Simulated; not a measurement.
# Ni2Ga6, a composed functional: a self-consistent calculation at fixed positions

Program: an electronic-structure code (development build), plane waves with its own PAW datasets. The cell is a known structure type with other elements put in, at an estimated volume. It was generated, and needn't be a real material.

## Input

Lengths are in Å, energies in eV and positions fractional. Keys for the starting density, mixing and convergence are left out.

```yaml
crystal:
  lattice:
    - [3.13355562, 0.0, 0.0]
    - [1.56677731, -4.47192199, 0.0]
    - [0.0, 0.0, -8.2525609]
  atoms:
    - { symbol: Ni, position: [0.2357, 0.5286, 0.636] }
    - { symbol: Ni, position: [0.7643, 0.4714, 0.136] }
    - { symbol: Ga, position: [0.636, 0.728, 0.419] }
    - { symbol: Ga, position: [0.364, 0.272, 0.919] }
    - { symbol: Ga, position: [0.9507, 0.0986, 0.642] }
    - { symbol: Ga, position: [0.0493, 0.9014, 0.142] }
    - { symbol: Ga, position: [0.6329, 0.7342, 0.841] }
    - { symbol: Ga, position: [0.3671, 0.2658, 0.341] }
kpoints:
  mp_grid: { grid: [6, 4, 2], shift: [0.5, 0.0, 0.5] }
magnetization:
  spin_polarized: false
scf:
  occupations: { method: fermi_dirac, width: 0.135 }
  lower_state_search: "off"
hamiltonian:
  pseudopotentials: { kind: paw }
  xc:
    exchange: { pbe: { weight: 1.0, kappa: 1.238, mu: 0.1304 } }
    correlation: lyp
basis:
  ecutwfc: 420
```

## Result

- Free energy: -34065.1451 eV per cell, -4258.1431 eV per atom (its zero depends on the PAW datasets)
- Energy extrapolated to zero smearing: -34065.0629 eV per cell
- Valence electrons: 114
- k-points at the start of the run: 12
- Spin: not polarised

Electrons near each atom are the smooth valence density's integral over a sphere (radii in Å: Ni 1.38, Ga 1.40). The spheres may overlap, only waves up to 11 Å⁻¹ are summed, and the values aren't ionic charges.

| Atom | Electrons |
|---|---|
| Ni 1 | 17.90 |
| Ni 2 | 17.90 |
| Ga 3 | 12.22 |
| Ga 4 | 12.22 |
| Ga 5 | 12.11 |
| Ga 6 | 12.11 |
| Ga 7 | 12.26 |
| Ga 8 | 12.26 |

Long-wave Fourier components of the smooth valence density, as its integral over the cell times exp(-iG·r), in electrons:

| h k l | d, Å | Re | Im |
|---|---|---|---|
| 0 1 0 | 4.472 | -18.5 | 0.00 |
| 0 0 2 | 4.126 | -6.37 | -14.0 |
| 0 1 1 | 3.932 | -2.10 | -2.80 |
| 0 1 -1 | 3.932 | 2.10 | -2.80 |
| 0 1 2 | 3.033 | 0.01 | 8.47 |
| 0 1 -2 | 3.033 | 0.01 | -8.47 |
| 1 0 0 | 2.957 | -4.43 | 0.00 |
| 1 1 0 | 2.957 | -4.43 | 0.00 |
| 1 0 1 | 2.784 | 11.1 | 9.36 |
| 1 0 -1 | 2.784 | -11.1 | 9.36 |
| 1 1 1 | 2.784 | -11.2 | -9.36 |
| 1 1 -1 | 2.784 | 11.2 | -9.36 |
| 1 0 2 | 2.404 | -4.56 | -35.5 |
| 1 0 -2 | 2.404 | -4.56 | 35.5 |

This state isn't known to be the ground state.
